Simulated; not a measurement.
# H2Al2B2, a composed functional: a self-consistent calculation at fixed positions

Program: an electronic-structure code (development build), plane waves with its own PAW datasets. The cell is a known structure type with other elements put in, at an estimated volume. It was generated, and needn't be a real material.

## Input

Lengths are in Å, energies in eV and positions fractional. Keys for the starting density, mixing and convergence are left out.

```yaml
crystal:
  lattice:
    - [2.893865, 0.0, 0.0]
    - [1.446933, -6.284639, 0.0]
    - [0.0, 0.0, -2.803839]
  atoms:
    - { symbol: H, position: [0.91002, 0.17996, 0.75] }
    - { symbol: H, position: [0.08998, 0.82004, 0.25] }
    - { symbol: Al, position: [0.30058, 0.39884, 0.25] }
    - { symbol: Al, position: [0.69942, 0.60116, 0.75] }
    - { symbol: B, position: [0.4645, 0.071, 0.25] }
    - { symbol: B, position: [0.5355, 0.929, 0.75] }
kpoints:
  mp_grid: { grid: [6, 3, 6], shift: [0.5, 0.0, 0.0] }
magnetization:
  spin_polarized: false
scf:
  occupations: { method: fermi_dirac }
  lower_state_search: "off"
hamiltonian:
  pseudopotentials: { kind: paw }
  xc: { exchange: rpw86, correlation: pbe }
basis:
  ecutwfc: 420
```

## Result

- Free energy: -1439.2238 eV per cell, -239.8706 eV per atom (its zero depends on the PAW datasets)
- Energy extrapolated to zero smearing: -1439.1932 eV per cell
- Valence electrons: 14
- k-points at the start of the run: 36
- Spin: not polarised

Electrons near each atom are the smooth valence density's integral over a sphere (radii in Å: H 0.66, Al 1.40, B 1.15). The spheres may overlap, only waves up to 11 Å⁻¹ are summed, and the values aren't ionic charges.

| Atom | Electrons |
|---|---|
| H 1 | 0.52 |
| H 2 | 0.52 |
| Al 3 | 2.80 |
| Al 4 | 2.80 |
| B 5 | 3.11 |
| B 6 | 3.11 |

Long-wave Fourier components of the smooth valence density, as its integral over the cell times exp(-iG·r), in electrons:

| h k l | d, Å | Re | Im |
|---|---|---|---|
| 0 1 0 | 6.285 | 1.92 | 0.00 |
| 0 2 0 | 3.142 | 1.46 | 0.00 |
| 1 0 0 | 2.820 | -1.91 | 0.00 |
| 1 1 0 | 2.820 | -1.92 | 0.00 |
| 0 1 1 | 2.561 | -0.18 | 0.00 |
| 0 1 -1 | 2.561 | 0.18 | 0.00 |
| 1 -1 0 | 2.381 | -1.50 | 0.00 |
| 1 2 0 | 2.381 | -1.50 | 0.00 |
| 0 3 0 | 2.095 | -0.75 | 0.00 |
| 0 2 1 | 2.092 | -0.37 | 0.00 |
| 0 2 -1 | 2.092 | 0.37 | 0.00 |
| 1 0 1 | 1.988 | -0.41 | 0.00 |
| 1 0 -1 | 1.988 | 0.41 | 0.00 |
| 1 1 1 | 1.988 | 0.41 | 0.00 |

This state isn't known to be the ground state.
